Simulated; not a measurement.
# As4B2Rb6, a composed functional: a self-consistent calculation at fixed positions

Program: an electronic-structure code (development build), plane waves with its own PAW datasets. The cell is strained, with displaced atoms. It was generated, and needn't be a real material.

## Input

Lengths are in Å, energies in eV and positions fractional. Keys for the starting density, mixing and convergence are left out.

```yaml
crystal:
  lattice:
    - [5.036511, 4.498577, -0.080184]
    - [4.949707, -4.408748, -0.034818]
    - [3.652173, 0.075155, -8.963496]
  atoms:
    - { symbol: As, position: [0.088412, 0.65988, 0.644703] }
    - { symbol: As, position: [0.354193, 0.922396, 0.84902] }
    - { symbol: As, position: [0.889692, 0.357409, 0.35859] }
    - { symbol: As, position: [0.655817, 0.091402, 0.144658] }
    - { symbol: B, position: [0.223231, 0.778977, 0.752365] }
    - { symbol: B, position: [0.783432, 0.228327, 0.248441] }
    - { symbol: Rb, position: [0.158028, 0.851866, 0.249439] }
    - { symbol: Rb, position: [0.847677, 0.135382, 0.749088] }
    - { symbol: Rb, position: [0.344297, 0.231762, 0.520412] }
    - { symbol: Rb, position: [0.746018, 0.656049, 0.982513] }
    - { symbol: Rb, position: [0.649917, 0.755896, 0.483923] }
    - { symbol: Rb, position: [0.233635, 0.350377, 0.020259] }
kpoints:
  mp_grid: { grid: [3, 3, 2], shift: [0.5, 0.0, 0.0] }
magnetization:
  spin_polarized: false
scf:
  occupations: { method: fermi_dirac, width: 0.0834 }
  lower_state_search: "off"
hamiltonian:
  pseudopotentials: { kind: paw }
  xc: { exchange: r2scan, correlation: pbesol }
basis:
  ecutwfc: 500
```

## Result

- Free energy: -39509.1369 eV per cell, -3292.4281 eV per atom (its zero depends on the PAW datasets)
- Energy extrapolated to zero smearing: -39509.1369 eV per cell
- Valence electrons: 120
- k-points at the start of the run: 10
- Spin: not polarised

Electrons near each atom are the smooth valence density's integral over a sphere (radii in Å: As 1.40, B 1.15, Rb 1.40). The spheres may overlap, only waves up to 11 Å⁻¹ are summed, and the values aren't ionic charges.

| Atom | Electrons |
|---|---|
| As 1 | 14.24 |
| As 2 | 14.25 |
| As 3 | 14.32 |
| As 4 | 14.23 |
| B 5 | 2.78 |
| B 6 | 2.85 |
| Rb 7 | 7.48 |
| Rb 8 | 7.49 |
| Rb 9 | 7.49 |
| Rb 10 | 7.49 |
| Rb 11 | 7.50 |
| Rb 12 | 7.49 |

Long-wave Fourier components of the smooth valence density, as the integral over the cell of the density times exp(-iG·r), in electrons:

| h k l | d, Å | Re | Im |
|---|---|---|---|
| 0 0 1 | 8.921 | -0.63 | 0.61 |
| 1 0 0 | 6.444 | 7.65 | 1.78 |
| 0 1 0 | 6.357 | 10.5 | 0.39 |
| 1 0 1 | 6.090 | 8.45 | -0.12 |
| 0 1 1 | 5.965 | -7.29 | 1.31 |
| 1 1 1 | 4.945 | -1.96 | -1.06 |
| 1 0 -1 | 4.646 | -35.8 | -0.44 |
| 0 1 -1 | 4.637 | 35.0 | -3.07 |
| 1 1 0 | 4.602 | -6.75 | -0.80 |
| 0 0 2 | 4.460 | -5.36 | -0.78 |
| 1 -1 0 | 4.453 | -34.7 | -2.34 |
| 1 0 2 | 4.265 | -13.5 | -0.66 |
| 0 1 2 | 4.203 | -13.8 | -1.67 |
| 1 1 2 | 4.093 | 16.4 | -1.60 |

This state isn't known to be the ground state.
